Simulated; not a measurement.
# Cr2S4, r2SCAN +U: a self-consistent calculation at fixed positions

Program: an electronic-structure code (development build), plane waves with its own PAW datasets. The cell is a known structure type with other elements put in, at an estimated volume. It was generated, and needn't be a real material.

## Input

Lengths are in Å, energies in eV and positions fractional. Keys for the starting density, mixing and convergence are left out.

```yaml
crystal:
  lattice:
    - [2.740054, 2.73849681, -21.49668124]
    - [1.60217302, -2.73849681, 0.0]
    - [0.46429204, 2.73849681, 21.49668124]
  atoms:
    - { symbol: Cr, position: [0.4642, 0.0716, 0.4642] }
    - { symbol: Cr, position: [0.9642, 0.0716, 0.9642] }
    - { symbol: S, position: [0.109205, 0.7617, 0.180295] }
    - { symbol: S, position: [0.609205, 0.7617, 0.680295] }
    - { symbol: S, position: [0.154695, 0.7105, 0.083605] }
    - { symbol: S, position: [0.654695, 0.7105, 0.583605] }
kpoints:
  mp_grid: { grid: [3, 6, 4], shift: [0.0, 0.0, 0.0] }
magnetization:
  spin_polarized: true
scf:
  occupations: { method: methfessel_paxton, width: 0.0102 }
hamiltonian:
  pseudopotentials: { kind: paw }
  xc: r2scan
  hubbard:
    projectors: all-electron-ortho-atomic
    sites: [{ species: Cr, l: d, u: 2.54, j: 0.93 }]
basis:
  ecutwfc: 500
```

## Result

- Free energy: -10389.8775 eV per cell, -1731.6462 eV per atom (its zero depends on the PAW datasets)
- Energy extrapolated to zero smearing: -10389.8775 eV per cell
- Valence electrons: 52
- k-points at the start of the run: 38 (the crystal's symmetry wasn't imposed)
- Spin: collinear
- Total spin moment of the cell: about 0.0 μB

Electrons near each atom are the smooth valence density's integral over a sphere (radii in Å: Cr 1.40, S 1.32). The spheres may overlap, only waves up to 11 Å⁻¹ are summed, and the values aren't ionic charges. The spin moments are the program's own, from other spheres that don't overlap.

| Atom | Electrons | Spin moment, μB |
|---|---|---|
| Cr 1 | 13.55 | -2.31 |
| Cr 2 | 13.55 | 2.33 |
| S 3 | 5.32 | -0.10 |
| S 4 | 5.32 | 0.11 |
| S 5 | 5.32 | -0.10 |
| S 6 | 5.32 | 0.11 |

Long-wave Fourier components of the smooth valence density, as the integral over the cell of the density times exp(-iG·r), in electrons:

| h k l | d, Å | Re | Im |
|---|---|---|---|
| 1 0 -1 | 21.497 | 49.0 | 0.00 |
| 2 0 -2 | 10.748 | 40.9 | 0.00 |
| 3 0 -3 | 7.166 | 30.3 | 0.00 |
| 4 0 -4 | 5.374 | 20.1 | 0.00 |
| 5 0 -5 | 4.299 | 12.7 | 0.00 |
| 6 0 -6 | 3.583 | 8.85 | 0.00 |
| 7 0 -7 | 3.071 | 8.23 | 0.00 |
| 0 1 0 | 2.763 | 15.2 | 1.19 |
| 1 0 1 | 2.763 | 15.2 | -1.19 |
| 1 1 -1 | 2.756 | 15.2 | 0.92 |
| 2 0 0 | 2.756 | 15.2 | -0.92 |
| 1 -1 1 | 2.739 | 2.20 | 15.3 |
| 1 -1 -1 | 2.725 | 15.2 | 0.42 |
| 0 0 2 | 2.725 | 15.1 | 0.42 |

This state isn't known to be the ground state.
